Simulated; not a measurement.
# Ga7P, r2SCAN: a self-consistent calculation at fixed positions

Program: an electronic-structure code (development build), plane waves with its own PAW datasets. The cell is a crystal's, with a point defect. It was generated, and needn't be a real material.

## Input

Lengths are in Å, energies in eV and positions fractional. Keys for the starting density, mixing and convergence are left out.

```yaml
crystal:
  lattice:
    - [-1.60274, 1.604529, 4.81446]
    - [4.814474, -1.607526, 1.607903]
    - [1.602772, 4.813408, 1.604891]
  atoms:
    - { symbol: Ga, position: [0.002531, 0.998199, 0.010576] }
    - { symbol: Ga, position: [0.504782, 0.995383, 0.49118] }
    - { symbol: Ga, position: [0.741116, 0.510195, 0.250201] }
    - { symbol: P, position: [0.259017, 0.499442, 0.743816] }
    - { symbol: Ga, position: [0.127444, 0.239484, 0.368554] }
    - { symbol: Ga, position: [0.622277, 0.259812, 0.88333] }
    - { symbol: Ga, position: [0.376097, 0.747166, 0.12718] }
    - { symbol: Ga, position: [0.872244, 0.74099, 0.619884] }
kpoints:
  mp_grid: { grid: [4, 4, 4], shift: [0.5, 0.0, 0.5] }
magnetization:
  spin_polarized: false
scf:
  occupations: { method: fermi_dirac }
  lower_state_search: "off"
hamiltonian:
  pseudopotentials: { kind: paw }
  xc: r2scan
basis:
  ecutwfc: 500
```

## Result

- Free energy: -27288.9548 eV per cell, -3411.1193 eV per atom (its zero depends on the PAW datasets)
- Energy extrapolated to zero smearing: -27288.8984 eV per cell
- Valence electrons: 96
- k-points at the start of the run: 32
- Spin: not polarised

Electrons near each atom are the smooth valence density's integral over a sphere (radii in Å: Ga 1.40, P 1.39). The spheres may overlap, only waves up to 11 Å⁻¹ are summed, and the values aren't ionic charges.

| Atom | Electrons |
|---|---|
| Ga 1 | 11.99 |
| Ga 2 | 11.98 |
| Ga 3 | 12.01 |
| P 4 | 4.34 |
| Ga 5 | 12.01 |
| Ga 6 | 12.00 |
| Ga 7 | 12.03 |
| Ga 8 | 12.01 |

Long-wave Fourier components of the smooth valence density, as its integral over the cell times exp(-iG·r), in electrons:

| h k l | d, Å | Re | Im |
|---|---|---|---|
| 0 1 0 | 5.244 | 6.92 | 1.19 |
| 1 0 0 | 4.687 | -1.24 | 7.72 |
| 0 0 1 | 4.686 | 0.21 | -10.1 |
| 1 0 1 | 4.539 | -7.69 | -0.28 |
| 1 -1 0 | 3.784 | 2.42 | -8.37 |
| 0 1 1 | 3.784 | -0.15 | 3.92 |
| 1 1 1 | 3.432 | 8.45 | -0.07 |
| 1 -1 1 | 3.432 | 7.76 | -2.04 |
| 1 1 0 | 3.263 | 0.27 | -8.49 |
| 0 1 -1 | 3.263 | -0.83 | -6.19 |
| 1 0 -1 | 2.736 | 7.01 | -0.69 |
| 2 0 1 | 2.648 | -0.66 | 5.58 |
| 1 0 2 | 2.648 | 0.13 | -7.44 |
| 0 2 0 | 2.622 | -7.02 | -1.71 |

This state isn't known to be the ground state.
